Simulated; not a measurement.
# CaAu2Ge2, r2SCAN: a self-consistent calculation at fixed positions

Program: an electronic-structure code (development build), plane waves with its own PAW datasets. The cell matches entry 7209401 of the Crystallography Open Database, at 1.002 times its volume per atom.

## Input

Lengths are in Å, energies in eV and positions fractional. Keys for the starting density, mixing and convergence are left out.

```yaml
crystal:
  lattice:
    - [0.0, 4.432645, 0.0]
    - [4.432645, 0.0, 0.0]
    - [2.216323, 2.216323, -5.118054]
  atoms:
    - { symbol: Ca, position: [0.0, 0.0, 0.0] }
    - { symbol: Au, position: [0.75, 0.25, 0.5] }
    - { symbol: Au, position: [0.25, 0.75, 0.5] }
    - { symbol: Ge, position: [0.379, 0.379, 0.242] }
    - { symbol: Ge, position: [0.621, 0.621, 0.758] }
kpoints:
  mp_grid: { grid: [5, 5, 4], shift: [0.0, 0.0, 0.5] }
magnetization:
  spin_polarized: false
scf:
  occupations: { method: methfessel_paxton, width: 0.2395 }
  lower_state_search: "off"
hamiltonian:
  pseudopotentials: { kind: paw }
  xc: r2scan
basis:
  ecutwfc: 500
```

## Result

- Free energy: -36756.7188 eV per cell, -7351.3438 eV per atom (its zero depends on the PAW datasets)
- Energy extrapolated to zero smearing: -36756.7158 eV per cell
- Valence electrons: 76
- k-points at the start of the run: 30
- Spin: not polarised

Electrons near each atom are the smooth valence density's integral over a sphere (radii in Å: Ca 1.40, Au 1.40, Ge 1.40). The spheres may overlap, only waves up to 11 Å⁻¹ are summed, and the values aren't ionic charges.

| Atom | Electrons |
|---|---|
| Ca 1 | 8.32 |
| Au 2 | 18.01 |
| Au 3 | 18.01 |
| Ge 4 | 13.13 |
| Ge 5 | 13.13 |

Long-wave Fourier components of the smooth valence density, as its integral over the cell times exp(-iG·r), in electrons:

| h k l | d, Å | Re | Im |
|---|---|---|---|
| 0 0 1 | 5.118 | -22.9 | 0.00 |
| 0 1 0 | 4.068 | -9.34 | 0.00 |
| 0 1 1 | 4.068 | -9.35 | 0.00 |
| 1 0 0 | 4.068 | -9.34 | 0.00 |
| 1 0 1 | 4.068 | -9.35 | 0.00 |
| 1 1 1 | 3.134 | 1.15 | 0.00 |
| 1 -1 0 | 3.134 | 1.17 | 0.00 |
| 0 1 2 | 2.704 | 16.8 | 0.00 |
| 0 1 -1 | 2.704 | 16.8 | 0.00 |
| 1 0 2 | 2.704 | 16.8 | 0.00 |
| 1 0 -1 | 2.704 | 16.8 | 0.00 |
| 1 1 0 | 2.673 | 26.9 | 0.00 |
| 1 1 2 | 2.673 | 26.9 | 0.00 |
| 1 -1 1 | 2.673 | 26.9 | 0.00 |

This state isn't known to be the ground state.
